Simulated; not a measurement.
# Zn5Tl4, r2SCAN: a self-consistent calculation at fixed positions

Program: an electronic-structure code (development build), plane waves with its own PAW datasets. The cell is a known structure type with other elements put in, then strained and with its atoms displaced. It was generated, and needn't be a real material.

## Input

Lengths are in Å, energies in eV and positions fractional. Keys for the starting density, mixing and convergence are left out.

```yaml
crystal:
  lattice:
    - [-0.103164, -0.050743, 3.78615]
    - [4.960544, -5.241657, 1.820637]
    - [5.302447, 5.480396, -2.105747]
  atoms:
    - { symbol: Zn, position: [0.386407, 0.018773, 0.67975] }
    - { symbol: Zn, position: [0.34199, 0.374221, 0.996348] }
    - { symbol: Zn, position: [0.676186, 0.012851, 0.356664] }
    - { symbol: Zn, position: [0.668078, 0.65715, 0.996523] }
    - { symbol: Tl, position: [0.97922, 0.343766, 0.369766] }
    - { symbol: Tl, position: [0.419697, 0.631991, 0.37475] }
    - { symbol: Tl, position: [0.992596, 0.687525, 0.626529] }
    - { symbol: Tl, position: [0.643941, 0.335781, 0.659161] }
    - { symbol: Zn, position: [0.911783, 0.027003, 0.974054] }
kpoints:
  mp_grid: { grid: [5, 3, 3], shift: [0.5, 0.0, 0.0] }
magnetization:
  spin_polarized: false
scf:
  occupations: { method: fermi_dirac }
  lower_state_search: "off"
hamiltonian:
  pseudopotentials: { kind: paw }
  xc: r2scan
basis:
  ecutwfc: 500
```

## Result

- Free energy: -62457.0934 eV per cell, -6939.6770 eV per atom (its zero depends on the PAW datasets)
- Energy extrapolated to zero smearing: -62457.0374 eV per cell
- Valence electrons: 112
- k-points at the start of the run: 23
- Spin: not polarised

Electrons near each atom are the smooth valence density's integral over a sphere (radii in Å: Zn 1.40, Tl 1.40). The spheres may overlap, only waves up to 11 Å⁻¹ are summed, and the values aren't ionic charges.

| Atom | Electrons |
|---|---|
| Zn 1 | 11.06 |
| Zn 2 | 10.95 |
| Zn 3 | 10.93 |
| Zn 4 | 10.92 |
| Tl 5 | 11.50 |
| Tl 6 | 11.54 |
| Tl 7 | 11.50 |
| Tl 8 | 11.43 |
| Zn 9 | 10.90 |

Long-wave Fourier components of the smooth valence density, as its integral over the cell times exp(-iG·r), in electrons:

| h k l | d, Å | Re | Im |
|---|---|---|---|
| 0 0 1 | 7.556 | -8.70 | 5.03 |
| 0 1 0 | 7.227 | -5.20 | -3.03 |
| 0 1 -1 | 5.330 | 0.10 | -5.26 |
| 0 1 1 | 5.122 | 0.96 | 3.63 |
| 0 0 2 | 3.778 | 15.3 | 6.53 |
| 0 2 0 | 3.614 | 9.50 | -5.14 |
| 1 0 -1 | 3.611 | -3.19 | 2.18 |
| 1 1 -1 | 3.591 | 5.35 | 3.70 |
| 1 0 0 | 3.536 | -8.73 | 11.2 |
| 1 1 0 | 3.486 | 0.01 | 6.11 |
| 0 1 -2 | 3.405 | -10.8 | 2.39 |
| 0 2 -1 | 3.312 | 4.63 | 2.31 |
| 0 1 2 | 3.295 | -6.33 | 4.70 |
| 0 2 1 | 3.211 | 2.82 | -1.72 |

This state isn't known to be the ground state.
